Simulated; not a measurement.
# Co2N4C2, PBE: a self-consistent calculation at fixed positions

Program: an electronic-structure code (development build), plane waves with its own PAW datasets. The cell is disordered. It was generated, and needn't be a real material.

## Input

Lengths are in Å, energies in eV and positions fractional. Keys for the starting density, mixing and convergence are left out.

```yaml
crystal:
  lattice:
    - [4.201193, 1.138056, -0.449378]
    - [-0.313112, 3.994848, -0.127958]
    - [0.64585, 0.61053, 4.938668]
  atoms:
    - { symbol: Co, position: [0.799312, 0.948031, 0.673617] }
    - { symbol: Co, position: [0.379557, 0.522988, 0.822785] }
    - { symbol: "N", position: [0.906654, 0.344443, 0.965794] }
    - { symbol: "N", position: [0.48593, 0.02206, 0.112761] }
    - { symbol: "N", position: [0.512266, 0.601922, 0.354673] }
    - { symbol: "N", position: [0.965334, 0.460838, 0.396027] }
    - { symbol: C, position: [0.064773, 0.857868, 0.150951] }
    - { symbol: C, position: [0.293439, 0.049795, 0.485001] }
kpoints:
  mp_grid: { grid: [4, 5, 4], shift: [0.5, 0.0, 0.5] }
magnetization:
  spin_polarized: false
scf:
  occupations: { method: fermi_dirac }
  lower_state_search: "off"
hamiltonian:
  pseudopotentials: { kind: paw }
  xc: pbe
basis:
  ecutwfc: 420
```

## Result

- Free energy: -12266.3044 eV per cell, -1533.2881 eV per atom (its zero depends on the PAW datasets)
- Energy extrapolated to zero smearing: -12266.1464 eV per cell
- Valence electrons: 62
- k-points at the start of the run: 40
- Spin: not polarised

Electrons near each atom are the smooth valence density's integral over a sphere (radii in Å: Co 1.39, N 1.02, C 1.06). The spheres may overlap, only waves up to 11 Å⁻¹ are summed, and the values aren't ionic charges.

| Atom | Electrons |
|---|---|
| Co 1 | 16.05 |
| Co 2 | 16.06 |
| N 3 | 4.29 |
| N 4 | 4.33 |
| N 5 | 4.31 |
| N 6 | 4.31 |
| C 7 | 3.10 |
| C 8 | 3.19 |

Long-wave Fourier components of the smooth valence density, as the integral over the cell of the density times exp(-iG·r), in electrons:

| h k l | d, Å | Re | Im |
|---|---|---|---|
| 0 0 1 | 4.998 | -0.15 | 16.1 |
| 1 0 0 | 4.295 | -4.88 | 2.91 |
| 0 1 0 | 3.928 | -1.42 | 5.33 |
| 1 0 1 | 3.324 | -8.37 | -10.2 |
| 1 1 0 | 3.207 | 7.20 | 12.5 |
| 0 1 1 | 3.201 | -10.3 | -3.39 |
| 1 0 -1 | 3.195 | -0.67 | -3.89 |
| 0 1 -1 | 2.987 | -4.87 | -2.56 |
| 1 1 1 | 2.814 | -12.9 | 8.22 |
| 1 -1 0 | 2.665 | 8.90 | 17.0 |
| 1 1 -1 | 2.598 | 21.7 | -9.80 |
| 0 0 2 | 2.499 | -9.33 | 1.97 |
| 1 -1 -1 | 2.374 | 12.9 | -12.3 |
| 1 -1 1 | 2.329 | -19.1 | 12.2 |

This state isn't known to be the ground state. Spin polarisation was switched off, and a magnetic state may lie much lower.
